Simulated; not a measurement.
# AsNCa3, PBE: a self-consistent calculation at fixed positions

Program: an electronic-structure code (development build), plane waves with its own PAW datasets. The cell is a known structure type with other elements put in, then strained and with its atoms displaced. It was generated, and needn't be a real material.

## Input

Lengths are in Å, energies in eV and positions fractional. Keys for the starting density, mixing and convergence are left out.

```yaml
crystal:
  lattice:
    - [4.714792, -0.002952, 0.027896]
    - [-0.002952, 4.574445, 0.019943]
    - [0.027896, 0.019943, 4.691621]
  atoms:
    - { symbol: As, position: [0.510672, 0.50839, 0.500295] }
    - { symbol: "N", position: [0.003547, 0.007436, 0.00482] }
    - { symbol: Ca, position: [0.99723, 0.495189, 0.506239] }
    - { symbol: Ca, position: [0.507558, 0.999255, 0.503778] }
    - { symbol: Ca, position: [0.496707, 0.500536, 0.996838] }
kpoints:
  mp_grid: { grid: [4, 4, 4], shift: [0.0, 0.5, 0.5] }
magnetization:
  spin_polarized: false
scf:
  occupations: { method: fermi_dirac }
  lower_state_search: "off"
hamiltonian:
  pseudopotentials: { kind: paw }
  xc: pbe
basis:
  ecutwfc: 420
```

## Result

- Free energy: -10685.1430 eV per cell, -2137.0286 eV per atom (its zero depends on the PAW datasets)
- Energy extrapolated to zero smearing: -10685.1402 eV per cell
- Valence electrons: 50
- k-points at the start of the run: 32
- Spin: not polarised

Electrons near each atom are the smooth valence density's integral over a sphere (radii in Å: As 1.40, N 1.02, Ca 1.40). The spheres may overlap, only waves up to 11 Å⁻¹ are summed, and the values aren't ionic charges.

| Atom | Electrons |
|---|---|
| As 1 | 15.29 |
| N 2 | 4.33 |
| Ca 3 | 8.91 |
| Ca 4 | 9.04 |
| Ca 5 | 8.92 |

Long-wave Fourier components of the smooth valence density, as the integral over the cell of the density times exp(-iG·r), in electrons:

| h k l | d, Å | Re | Im |
|---|---|---|---|
| 1 0 0 | 4.715 | -15.8 | 1.10 |
| 0 0 1 | 4.691 | -15.8 | 0.51 |
| 0 1 0 | 4.574 | -15.7 | 0.30 |
| 1 0 1 | 3.345 | 8.70 | -1.52 |
| 1 0 -1 | 3.306 | 8.66 | -1.18 |
| 0 1 1 | 3.289 | 8.60 | -0.93 |
| 1 -1 0 | 3.285 | 8.62 | 0.47 |
| 1 1 0 | 3.281 | 8.54 | -1.49 |
| 0 1 -1 | 3.261 | 8.55 | -0.23 |
| 1 1 1 | 2.707 | 9.11 | 0.75 |
| 1 -1 1 | 2.694 | 8.99 | -0.29 |
| 1 -1 -1 | 2.688 | 8.98 | 0.29 |
| 1 1 -1 | 2.671 | 8.96 | 1.32 |
| 2 0 0 | 2.357 | 24.2 | -1.36 |

This state isn't known to be the ground state.
